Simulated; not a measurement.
# K2LiCrF6, BLYP: a self-consistent calculation at fixed positions

Program: an electronic-structure code (development build), plane waves with its own PAW datasets. The cell is a known structure type with other elements put in, at an estimated volume. It was generated, and needn't be a real material.

## Input

Lengths are in Å, energies in eV and positions fractional. Keys for the starting density, mixing and convergence are left out.

```yaml
crystal:
  lattice:
    - [0.0, 3.878586, 3.878586]
    - [3.878586, 0.0, 3.878586]
    - [3.878586, 3.878586, 0.0]
  atoms:
    - { symbol: K, position: [0.25, 0.25, 0.25] }
    - { symbol: K, position: [0.75, 0.75, 0.75] }
    - { symbol: Li, position: [0.5, 0.5, 0.5] }
    - { symbol: Cr, position: [0.0, 0.0, 0.0] }
    - { symbol: F, position: [0.7689, 0.2311, 0.2311] }
    - { symbol: F, position: [0.2311, 0.7689, 0.2311] }
    - { symbol: F, position: [0.2311, 0.7689, 0.7689] }
    - { symbol: F, position: [0.7689, 0.2311, 0.7689] }
    - { symbol: F, position: [0.2311, 0.2311, 0.7689] }
    - { symbol: F, position: [0.7689, 0.7689, 0.2311] }
kpoints:
  mp_grid: { grid: [4, 4, 4], shift: [0.0, 0.0, 0.0] }
magnetization:
  spin_polarized: true
  magnetic_field: -32.78
scf:
  occupations: { method: fermi_dirac }
hamiltonian:
  pseudopotentials: { kind: paw }
  xc: blyp
basis:
  ecutwfc: 420
```

## Result

- Free energy: -11552.8552 eV per cell, -1155.2855 eV per atom (its zero depends on the PAW datasets)
- Energy extrapolated to zero smearing: -11552.8552 eV per cell
- Valence electrons: 77
- k-points at the start of the run: 8
- Spin: collinear
- Total spin moment of the cell: about -3.0 μB

Electrons near each atom are the smooth valence density's integral over a sphere (radii in Å: K 1.40, Li 1.40, Cr 1.40, F 0.96). The spheres may overlap, only waves up to 11 Å⁻¹ are summed, and the values aren't ionic charges. The spin moments are the program's own, from other spheres that don't overlap.

| Atom | Electrons | Spin moment, μB |
|---|---|---|
| K 1 | 7.89 | 0.00 |
| K 2 | 7.89 | 0.00 |
| Li 3 | 3.13 | 0.00 |
| Cr 4 | 16.02 | -2.20 |
| F 5 | 6.80 | -0.03 |
| F 6 | 6.80 | -0.03 |
| F 7 | 6.80 | -0.03 |
| F 8 | 6.80 | -0.03 |
| F 9 | 6.80 | -0.03 |
| F 10 | 6.80 | -0.03 |

Long-wave Fourier components of the smooth valence density, as its integral over the cell times exp(-iG·r), in electrons:

| h k l | d, Å | Re | Im |
|---|---|---|---|
| 0 0 1 | 4.479 | 13.5 | 0.00 |
| 0 1 0 | 4.479 | 13.5 | 0.00 |
| 1 0 0 | 4.479 | 13.5 | 0.00 |
| 1 1 1 | 4.479 | 13.5 | 0.00 |
| 0 1 1 | 3.879 | 13.0 | 0.00 |
| 1 0 1 | 3.879 | 13.0 | 0.00 |
| 1 1 0 | 3.879 | 13.0 | 0.00 |
| 0 1 -1 | 2.743 | 9.87 | 0.00 |
| 1 0 -1 | 2.743 | 9.87 | 0.00 |
| 1 1 2 | 2.743 | 9.87 | 0.00 |
| 1 -1 0 | 2.743 | 9.87 | 0.00 |
| 1 2 1 | 2.743 | 9.87 | 0.00 |
| 2 1 1 | 2.743 | 9.87 | 0.00 |
| 0 1 2 | 2.339 | 5.09 | 0.00 |

This state isn't known to be the ground state.
